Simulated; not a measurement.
# Bi2YIO4, PBE: a self-consistent calculation at fixed positions

Program: an electronic-structure code (development build), plane waves with its own PAW datasets. The cell is disordered. It was generated, and needn't be a real material.

## Input

Lengths are in Å, energies in eV and positions fractional. Keys for the starting density, mixing and convergence are left out.

```yaml
crystal:
  lattice:
    - [5.497726, 0.541576, -0.392554]
    - [0.192656, 6.296571, -0.619187]
    - [0.355916, -1.027291, 4.737318]
  atoms:
    - { symbol: Bi, position: [0.836582, 0.842273, 0.184772] }
    - { symbol: Bi, position: [0.317009, 0.97492, 0.401506] }
    - { symbol: "Y", position: [0.525368, 0.278569, 0.013218] }
    - { symbol: I, position: [0.786295, 0.561352, 0.580077] }
    - { symbol: O, position: [0.422466, 0.69638, 0.90713] }
    - { symbol: O, position: [0.046176, 0.452077, 0.94113] }
    - { symbol: O, position: [0.008521, 0.13123, 0.811355] }
    - { symbol: O, position: [0.171345, 0.604693, 0.368995] }
kpoints:
  mp_grid: { grid: [4, 3, 4], shift: [0.5, 0.5, 0.5] }
magnetization:
  spin_polarized: false
scf:
  occupations: { method: fermi_dirac }
  lower_state_search: "off"
hamiltonian:
  pseudopotentials: { kind: paw }
  xc: pbe
basis:
  ecutwfc: 420
```

## Result

- Free energy: -38414.5053 eV per cell, -4801.8132 eV per atom (its zero depends on the PAW datasets)
- Energy extrapolated to zero smearing: -38414.4170 eV per cell
- Valence electrons: 82
- k-points at the start of the run: 24
- Spin: not polarised

Electrons near each atom are the smooth valence density's integral over a sphere (radii in Å: Bi 1.40, Y 1.40, I 1.40, O 0.95). The spheres may overlap, only waves up to 11 Å⁻¹ are summed, and the values aren't ionic charges.

| Atom | Electrons |
|---|---|
| Bi 1 | 12.73 |
| Bi 2 | 12.76 |
| Y 3 | 8.59 |
| I 4 | 14.98 |
| O 5 | 5.39 |
| O 6 | 5.35 |
| O 7 | 5.36 |
| O 8 | 5.40 |

Long-wave Fourier components of the smooth valence density, as the integral over the cell of the density times exp(-iG·r), in electrons:

| h k l | d, Å | Re | Im |
|---|---|---|---|
| 0 1 0 | 5.976 | -3.85 | 12.3 |
| 1 0 0 | 5.486 | 4.90 | 4.91 |
| 0 0 1 | 4.630 | -0.96 | -4.81 |
| 0 1 -1 | 4.357 | -8.89 | 3.48 |
| 1 1 0 | 4.346 | -9.41 | -6.95 |
| 1 -1 0 | 3.793 | 0.48 | -12.6 |
| 1 0 1 | 3.583 | -6.32 | 2.49 |
| 1 1 -1 | 3.544 | -8.87 | 12.6 |
| 1 0 -1 | 3.495 | 1.75 | -0.99 |
| 1 -1 1 | 3.293 | 1.52 | 16.0 |
| 0 1 1 | 3.217 | 8.98 | -18.6 |
| 0 2 0 | 2.988 | 7.77 | -4.60 |
| 0 2 -1 | 2.952 | -31.4 | 9.32 |
| 1 1 1 | 2.892 | 20.1 | 17.2 |

This state isn't known to be the ground state.
